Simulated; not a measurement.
# Fe5Th, BLYP: a self-consistent calculation at fixed positions

Program: an electronic-structure code (development build), plane waves with its own PAW datasets. The cell is strained, with displaced atoms. It was generated, and needn't be a real material.

## Input

Lengths are in Å, energies in eV and positions fractional. Keys for the starting density, mixing and convergence are left out.

```yaml
crystal:
  lattice:
    - [5.162534, 0.022801, -0.010661]
    - [-2.56152, 4.368696, -0.001047]
    - [-0.008435, -0.005827, 4.038483]
  atoms:
    - { symbol: Fe, position: [0.335468, 0.679622, 0.985286] }
    - { symbol: Fe, position: [0.645981, 0.321108, 0.01335] }
    - { symbol: Fe, position: [0.517517, 0.984518, 0.492129] }
    - { symbol: Fe, position: [0.486405, 0.492703, 0.519736] }
    - { symbol: Fe, position: [0.997987, 0.483478, 0.507636] }
    - { symbol: Th, position: [0.977976, 0.972488, 0.012642] }
kpoints:
  mp_grid: { grid: [4, 4, 5], shift: [0.5, 0.0, 0.0] }
magnetization:
  spin_polarized: false
scf:
  occupations: { method: fermi_dirac }
  lower_state_search: "off"
hamiltonian:
  pseudopotentials: { kind: paw }
  xc: blyp
basis:
  ecutwfc: 420
```

## Result

- Free energy: -35705.4198 eV per cell, -5950.9033 eV per atom (its zero depends on the PAW datasets)
- Energy extrapolated to zero smearing: -35705.1539 eV per cell
- Valence electrons: 92
- k-points at the start of the run: 40
- Spin: not polarised

Electrons near each atom are the smooth valence density's integral over a sphere (radii in Å: Fe 1.40, Th 1.40). The spheres may overlap, only waves up to 11 Å⁻¹ are summed, and the values aren't ionic charges.

| Atom | Electrons |
|---|---|
| Fe 1 | 15.97 |
| Fe 2 | 15.90 |
| Fe 3 | 15.96 |
| Fe 4 | 15.90 |
| Fe 5 | 15.84 |
| Th 6 | 8.65 |

Long-wave Fourier components of the smooth valence density, as the integral over the cell of the density times exp(-iG·r), in electrons:

| h k l | d, Å | Re | Im |
|---|---|---|---|
| 1 0 0 | 4.465 | -21.9 | 0.60 |
| 1 -1 0 | 4.430 | -20.1 | 3.51 |
| 0 1 0 | 4.380 | -18.4 | 0.51 |
| 0 0 1 | 4.038 | -6.91 | 1.23 |
| 1 0 -1 | 3.003 | 0.35 | -0.08 |
| 1 -1 -1 | 2.988 | 5.23 | -5.69 |
| 1 0 1 | 2.988 | 4.13 | -1.20 |
| 1 -1 1 | 2.981 | 1.72 | -3.74 |
| 0 1 -1 | 2.973 | 6.83 | 4.13 |
| 0 1 1 | 2.965 | 3.61 | -1.59 |
| 2 -1 0 | 2.581 | 12.4 | -0.99 |
| 1 1 0 | 2.551 | 12.4 | 2.19 |
| 1 -2 0 | 2.532 | 12.8 | 1.93 |
| 2 0 0 | 2.232 | 22.2 | -0.56 |

This state isn't known to be the ground state. Spin polarisation was switched off, and a magnetic state may lie much lower.
